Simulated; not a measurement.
# P2Cu3Ni3, r2SCAN: a self-consistent calculation at fixed positions

Program: an electronic-structure code (development build), plane waves with its own PAW datasets. The cell is a known structure type with other elements put in, at an estimated volume. It was generated, and needn't be a real material.

## Input

Lengths are in Å, energies in eV and positions fractional. Keys for the starting density, mixing and convergence are left out.

```yaml
crystal:
  lattice:
    - [2.359633, 4.087001, 0.0]
    - [-2.359633, 4.087001, 0.0]
    - [0.0, -2.724667, 5.481057]
  atoms:
    - { symbol: P, position: [0.7434, 0.7434, 0.2302] }
    - { symbol: P, position: [0.2566, 0.2566, 0.7698] }
    - { symbol: Cu, position: [0.5, 0.5, 0.0] }
    - { symbol: Cu, position: [0.0, 0.5, 0.0] }
    - { symbol: Cu, position: [0.5, 0.0, 0.0] }
    - { symbol: Ni, position: [0.5, 0.5, 0.5] }
    - { symbol: Ni, position: [0.0925, 0.0925, 0.2775] }
    - { symbol: Ni, position: [0.9075, 0.9075, 0.7225] }
kpoints:
  mp_grid: { grid: [5, 5, 4], shift: [0.0, 0.0, 0.5] }
magnetization:
  spin_polarized: false
scf:
  occupations: { method: fermi_dirac, width: 0.0842 }
  lower_state_search: "off"
hamiltonian:
  pseudopotentials: { kind: paw }
  xc: r2scan
basis:
  ecutwfc: 500
```

## Result

- Free energy: -38938.1916 eV per cell, -4867.2739 eV per atom (its zero depends on the PAW datasets)
- Energy extrapolated to zero smearing: -38938.1199 eV per cell
- Valence electrons: 121
- k-points at the start of the run: 30
- Spin: not polarised

Electrons near each atom are the smooth valence density's integral over a sphere (radii in Å: P 1.39, Cu 1.40, Ni 1.38). The spheres may overlap, only waves up to 11 Å⁻¹ are summed, and the values aren't ionic charges.

| Atom | Electrons |
|---|---|
| P 1 | 6.85 |
| P 2 | 6.85 |
| Cu 3 | 19.98 |
| Cu 4 | 19.98 |
| Cu 5 | 19.98 |
| Ni 6 | 16.97 |
| Ni 7 | 17.22 |
| Ni 8 | 17.22 |

Long-wave Fourier components of the smooth valence density, as its integral over the cell times exp(-iG·r), in electrons:

| h k l | d, Å | Re | Im |
|---|---|---|---|
| 0 0 1 | 5.481 | 31.0 | 0.00 |
| 1 1 -1 | 3.966 | -6.16 | 0.00 |
| 0 1 0 | 3.966 | -6.16 | 0.00 |
| 1 0 0 | 3.966 | -6.16 | 0.00 |
| 1 1 0 | 3.660 | 5.74 | 0.00 |
| 0 1 -1 | 3.660 | 5.74 | 0.00 |
| 1 0 -1 | 3.660 | 5.74 | 0.00 |
| 0 1 1 | 2.898 | -16.0 | 0.00 |
| 1 0 1 | 2.898 | -16.0 | 0.00 |
| 1 1 -2 | 2.898 | -16.0 | 0.00 |
| 0 0 2 | 2.740 | 27.6 | 0.00 |
| 1 1 1 | 2.562 | -50.9 | 0.00 |
| 0 1 -2 | 2.562 | -50.9 | 0.00 |
| 1 0 -2 | 2.562 | -50.9 | 0.00 |

This state isn't known to be the ground state.
